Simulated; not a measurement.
# Rh3LaGa2, r2SCAN: a self-consistent calculation at fixed positions

Program: an electronic-structure code (development build), plane waves with its own PAW datasets. The cell is a known structure type with other elements put in, then strained and with its atoms displaced. It was generated, and needn't be a real material.

## Input

Lengths are in Å, energies in eV and positions fractional. Keys for the starting density, mixing and convergence are left out.

```yaml
crystal:
  lattice:
    - [4.532854, 7.732717, 0.071272]
    - [-4.390697, 7.650643, 0.022805]
    - [0.022345, 0.025041, 4.197548]
  atoms:
    - { symbol: Rh, position: [0.515345, 0.492285, 0.519727] }
    - { symbol: Rh, position: [0.499684, 0.003959, 0.556971] }
    - { symbol: Rh, position: [0.021724, 0.475179, 0.524006] }
    - { symbol: La, position: [0.015798, 0.992435, 0.023883] }
    - { symbol: Ga, position: [0.351054, 0.321926, 0.98409] }
    - { symbol: Ga, position: [0.683314, 0.655628, 0.974985] }
kpoints:
  mp_grid: { grid: [3, 3, 4], shift: [0.5, 0.0, 0.0] }
magnetization:
  spin_polarized: false
scf:
  occupations: { method: fermi_dirac }
  lower_state_search: "off"
hamiltonian:
  pseudopotentials: { kind: paw }
  xc: r2scan
basis:
  ecutwfc: 500
```

## Result

- Free energy: -33076.9902 eV per cell, -5512.8317 eV per atom (its zero depends on the PAW datasets)
- Energy extrapolated to zero smearing: -33076.7559 eV per cell
- Valence electrons: 88
- k-points at the start of the run: 19
- Spin: not polarised

Electrons near each atom are the smooth valence density's integral over a sphere (radii in Å: Rh 1.40, La 1.40, Ga 1.40). The spheres may overlap, only waves up to 11 Å⁻¹ are summed, and the values aren't ionic charges.

| Atom | Electrons |
|---|---|
| Rh 1 | 15.70 |
| Rh 2 | 15.70 |
| Rh 3 | 15.69 |
| La 4 | 7.98 |
| Ga 5 | 11.46 |
| Ga 6 | 11.44 |

Long-wave Fourier components of the smooth valence density, as its integral over the cell times exp(-iG·r), in electrons:

| h k l | d, Å | Re | Im |
|---|---|---|---|
| 1 0 0 | 7.780 | -19.2 | -0.25 |
| 1 1 0 | 7.690 | -19.0 | -0.73 |
| 0 1 0 | 7.657 | -18.8 | -4.07 |
| 2 1 0 | 4.481 | 14.1 | -0.81 |
| 1 -1 0 | 4.461 | 14.1 | -3.14 |
| 1 2 0 | 4.410 | 13.8 | 3.69 |
| 0 0 1 | 4.197 | -12.5 | 10.2 |
| 2 0 0 | 3.890 | 33.4 | -4.81 |
| 2 2 0 | 3.845 | 33.4 | -1.15 |
| 0 2 0 | 3.828 | 32.8 | 3.55 |
| 1 0 1 | 3.718 | 6.23 | -5.04 |
| 1 1 1 | 3.703 | 7.13 | -6.03 |
| 0 1 -1 | 3.685 | 7.80 | 3.34 |
| 0 1 1 | 3.676 | 8.01 | 1.21 |

This state isn't known to be the ground state.
